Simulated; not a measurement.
# V2Lu4Se8Ag2, LDA: a self-consistent calculation at fixed positions

Program: an electronic-structure code (development build), plane waves with its own PAW datasets. The cell is a known structure type with other elements put in, at an estimated volume. It was generated, and needn't be a real material.

## Input

Lengths are in Å, energies in eV and positions fractional. Keys for the starting density, mixing and convergence are left out.

```yaml
crystal:
  lattice:
    - [-5.566902, 0.0, 0.0]
    - [2.783451, 0.0, 11.087892]
    - [2.783451, 6.389025, 0.0]
  atoms:
    - { symbol: V, position: [0.625, 0.25, 0.25] }
    - { symbol: V, position: [0.375, 0.75, 0.75] }
    - { symbol: Lu, position: [0.1951, 0.3902, 0.75] }
    - { symbol: Lu, position: [0.5549, 0.1098, 0.75] }
    - { symbol: Lu, position: [0.8049, 0.6098, 0.25] }
    - { symbol: Lu, position: [0.4451, 0.8902, 0.25] }
    - { symbol: Se, position: [0.8708, 0.1396, 0.445] }
    - { symbol: Se, position: [0.2688, 0.1396, 0.055] }
    - { symbol: Se, position: [0.7862, 0.3604, 0.055] }
    - { symbol: Se, position: [0.5742, 0.3604, 0.445] }
    - { symbol: Se, position: [0.1292, 0.8604, 0.555] }
    - { symbol: Se, position: [0.7312, 0.8604, 0.945] }
    - { symbol: Se, position: [0.2138, 0.6396, 0.945] }
    - { symbol: Se, position: [0.4258, 0.6396, 0.555] }
    - { symbol: Ag, position: [0.125, 0.25, 0.25] }
    - { symbol: Ag, position: [0.875, 0.75, 0.75] }
kpoints:
  mp_grid: { grid: [4, 2, 3], shift: [0.0, 0.0, 0.5] }
magnetization:
  spin_polarized: false
scf:
  occupations: { method: fermi_dirac }
  lower_state_search: "off"
hamiltonian:
  pseudopotentials: { kind: paw }
  xc: lda
basis:
  ecutwfc: 420
```

## Result

- Free energy: -121676.5398 eV per cell, -7604.7837 eV per atom (its zero depends on the PAW datasets)
- Energy extrapolated to zero smearing: -121676.3084 eV per cell
- Valence electrons: 292
- k-points at the start of the run: 14
- Spin: not polarised

Electrons near each atom are the smooth valence density's integral over a sphere (radii in Å: V 1.40, Lu 1.40, Se 1.40, Ag 1.40). The spheres may overlap, only waves up to 11 Å⁻¹ are summed, and the values aren't ionic charges.

| Atom | Electrons |
|---|---|
| V 1 | 13.96 |
| V 2 | 13.96 |
| Lu 3 | 22.62 |
| Lu 4 | 22.62 |
| Lu 5 | 22.62 |
| Lu 6 | 22.62 |
| Se 7 | 15.39 |
| Se 8 | 15.39 |
| Se 9 | 15.39 |
| Se 10 | 15.39 |
| Se 11 | 15.39 |
| Se 12 | 15.39 |
| Se 13 | 15.39 |
| Se 14 | 15.39 |
| Ag 15 | 18.54 |
| Ag 16 | 18.54 |

Long-wave Fourier components of the smooth valence density, as its integral over the cell times exp(-iG·r), in electrons:

| h k l | d, Å | Re | Im |
|---|---|---|---|
| 0 2 0 | 5.544 | -59.7 | 0.00 |
| 0 1 1 | 5.536 | -29.7 | 0.00 |
| 0 1 -1 | 5.536 | 29.7 | 0.00 |
| 1 0 0 | 4.974 | -20.7 | 0.00 |
| 1 0 -1 | 4.974 | -20.7 | 0.00 |
| 1 -1 0 | 4.974 | -20.7 | 0.00 |
| 1 -1 -1 | 4.974 | 20.7 | 0.00 |
| 1 1 0 | 4.200 | -18.1 | 0.00 |
| 1 1 -1 | 4.200 | 18.1 | 0.00 |
| 1 -2 0 | 4.200 | -18.1 | 0.00 |
| 1 -2 -1 | 4.200 | -18.1 | 0.00 |
| 1 2 0 | 3.348 | -3.25 | 0.00 |
| 1 2 -1 | 3.348 | -3.24 | 0.00 |
| 1 -3 0 | 3.348 | -3.24 | 0.00 |

This state isn't known to be the ground state.
